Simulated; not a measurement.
# Ce2Co2AlC, PBE: a self-consistent calculation at fixed positions

Program: an electronic-structure code (development build), plane waves with its own PAW datasets. The cell is a known structure type with other elements put in, at an estimated volume. It was generated, and needn't be a real material.

## Input

Lengths are in Å, energies in eV and positions fractional. Keys for the starting density, mixing and convergence are left out.

```yaml
crystal:
  lattice:
    - [-2.083976, 3.086445, 4.463717]
    - [4.167953, 0.0, 0.0]
    - [2.083976, 3.086445, -4.463717]
  atoms:
    - { symbol: Ce, position: [0.19019, 0.69019, 0.80981] }
    - { symbol: Ce, position: [0.80981, 0.30981, 0.19019] }
    - { symbol: Co, position: [0.29263, 0.0, 0.29263] }
    - { symbol: Co, position: [0.70737, 0.0, 0.70737] }
    - { symbol: Al, position: [0.5, 0.5, 0.5] }
    - { symbol: C, position: [0.0, 0.0, 0.0] }
kpoints:
  mp_grid: { grid: [4, 5, 4], shift: [0.0, 0.5, 0.0] }
magnetization:
  spin_polarized: false
scf:
  occupations: { method: fermi_dirac }
  lower_state_search: "off"
hamiltonian:
  pseudopotentials: { kind: paw }
  xc: pbe
basis:
  ecutwfc: 420
```

## Result

- Free energy: -24193.8629 eV per cell, -4032.3105 eV per atom (its zero depends on the PAW datasets)
- Energy extrapolated to zero smearing: -24193.5980 eV per cell
- Valence electrons: 65
- k-points at the start of the run: 27
- Spin: not polarised

Electrons near each atom are the smooth valence density's integral over a sphere (radii in Å: Ce 1.40, Co 1.39, Al 1.40, C 1.06). The spheres may overlap, only waves up to 11 Å⁻¹ are summed, and the values aren't ionic charges.

| Atom | Electrons |
|---|---|
| Ce 1 | 9.30 |
| Ce 2 | 9.30 |
| Co 3 | 17.14 |
| Co 4 | 17.14 |
| Al 5 | 2.27 |
| C 6 | 3.91 |

Long-wave Fourier components of the smooth valence density, as its integral over the cell times exp(-iG·r), in electrons:

| h k l | d, Å | Re | Im |
|---|---|---|---|
| 0 0 1 | 5.077 | -0.38 | 0.00 |
| 1 0 0 | 5.077 | -0.38 | 0.00 |
| 1 0 -1 | 4.464 | 23.3 | 0.00 |
| 0 1 0 | 3.777 | 25.1 | 0.00 |
| 1 -1 -1 | 3.777 | 25.1 | 0.00 |
| 0 1 1 | 3.454 | -14.9 | 0.00 |
| 1 -1 0 | 3.454 | -14.9 | 0.00 |
| 1 0 1 | 3.086 | -9.39 | 0.00 |
| 0 1 -1 | 2.732 | 1.70 | 0.00 |
| 1 1 0 | 2.732 | 1.70 | 0.00 |
| 1 -1 -2 | 2.732 | 1.70 | 0.00 |
| 2 -1 -1 | 2.732 | 1.70 | 0.00 |
| 1 0 -2 | 2.681 | -11.1 | 0.00 |
| 2 0 -1 | 2.681 | -11.1 | 0.00 |

This state isn't known to be the ground state.
